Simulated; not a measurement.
# GeCu2Se4Cd, r2SCAN +U: a self-consistent calculation at fixed positions

Program: an electronic-structure code (development build), plane waves with its own PAW datasets. The cell is a slab in vacuum. It was generated, and needn't be a real material.

## Input

Lengths are in Å, energies in eV and positions fractional. Keys for the starting density, mixing and convergence are left out.

```yaml
crystal:
  lattice:
    - [8.110818, 0.0, 0.0]
    - [0.119135, -6.776057, 0.0]
    - [0.0, 0.0, 18.01325172]
  atoms:
    - { symbol: Ge, position: [0.180653, 0.226547, 0.52365349], spin: 0.0 }
    - { symbol: Cu, position: [0.934365, 0.713522, 0.52554092], spin: 1.0 }
    - { symbol: Cu, position: [0.43312, 0.733201, 0.52649007], spin: -1.0 }
    - { symbol: Se, position: [0.187473, 0.902804, 0.48920679], spin: 0.0 }
    - { symbol: Se, position: [0.414286, 0.401214, 0.47332612], spin: 0.0 }
    - { symbol: Se, position: [0.682971, 0.859564, 0.47367035], spin: 0.0 }
    - { symbol: Se, position: [0.946593, 0.394912, 0.47187483], spin: 0.0 }
    - { symbol: Cd, position: [0.687891, 0.232951, 0.52812518], spin: 0.0 }
kpoints:
  mp_grid: { grid: [3, 3, 1], shift: [0.5, 0.5, 0.0] }
magnetization:
  spin_polarized: true
scf:
  occupations: { method: fermi_dirac }
hamiltonian:
  pseudopotentials: { kind: paw }
  xc: r2scan
  hubbard:
    projectors: all-electron-ortho-atomic
    sites: [{ species: Cu, l: d, u_eff: 1.53 }]
efield:
  axis: 3
  dipole_correction: true
basis:
  ecutwfc: 500
```

## Result

- Free energy: -47745.1735 eV per cell, -5968.1467 eV per atom (its zero depends on the PAW datasets)
- Energy extrapolated to zero smearing: -47745.0945 eV per cell
- Valence electrons: 136
- k-points at the start of the run: 5
- Spin: collinear
- Total spin moment of the cell: about -0.7 μB

Electrons near each atom are the smooth valence density's integral over a sphere (radii in Å: Ge 1.40, Cu 1.40, Se 1.40, Cd 1.40). The spheres may overlap, only waves up to 11 Å⁻¹ are summed, and the values aren't ionic charges. The spin moments are the program's own, from other spheres that don't overlap.

| Atom | Electrons | Spin moment, μB |
|---|---|---|
| Ge 1 | 12.95 | -0.11 |
| Cu 2 | 18.37 | -0.01 |
| Cu 3 | 18.41 | -0.02 |
| Se 4 | 15.08 | -0.07 |
| Se 5 | 15.01 | -0.06 |
| Se 6 | 14.96 | -0.01 |
| Se 7 | 15.06 | -0.06 |
| Cd 8 | 18.63 | 0.00 |

Long-wave Fourier components of the smooth valence density, as its integral over the cell times exp(-iG·r), in electrons:

| h k l | d, Å | Re | Im |
|---|---|---|---|
| 0 0 1 | 18.013 | -133 | 2.43 |
| 0 0 2 | 9.007 | 123 | -4.79 |
| 1 0 0 | 8.110 | -0.67 | 2.38 |
| 1 0 1 | 7.395 | 0.32 | -2.34 |
| 1 0 -1 | 7.395 | 0.82 | -1.91 |
| 0 1 0 | 6.776 | -4.18 | 6.88 |
| 0 1 1 | 6.342 | 2.66 | -5.67 |
| 0 1 -1 | 6.342 | 5.24 | -8.25 |
| 1 0 2 | 6.027 | 0.22 | 1.79 |
| 1 0 -2 | 6.027 | -0.80 | 0.97 |
| 0 0 3 | 6.004 | -109 | 7.02 |
| 0 1 2 | 5.415 | -0.74 | 4.72 |
| 0 1 -2 | 5.415 | -5.85 | 9.55 |
| 1 1 0 | 5.245 | -0.42 | -2.19 |

This state isn't known to be the ground state.
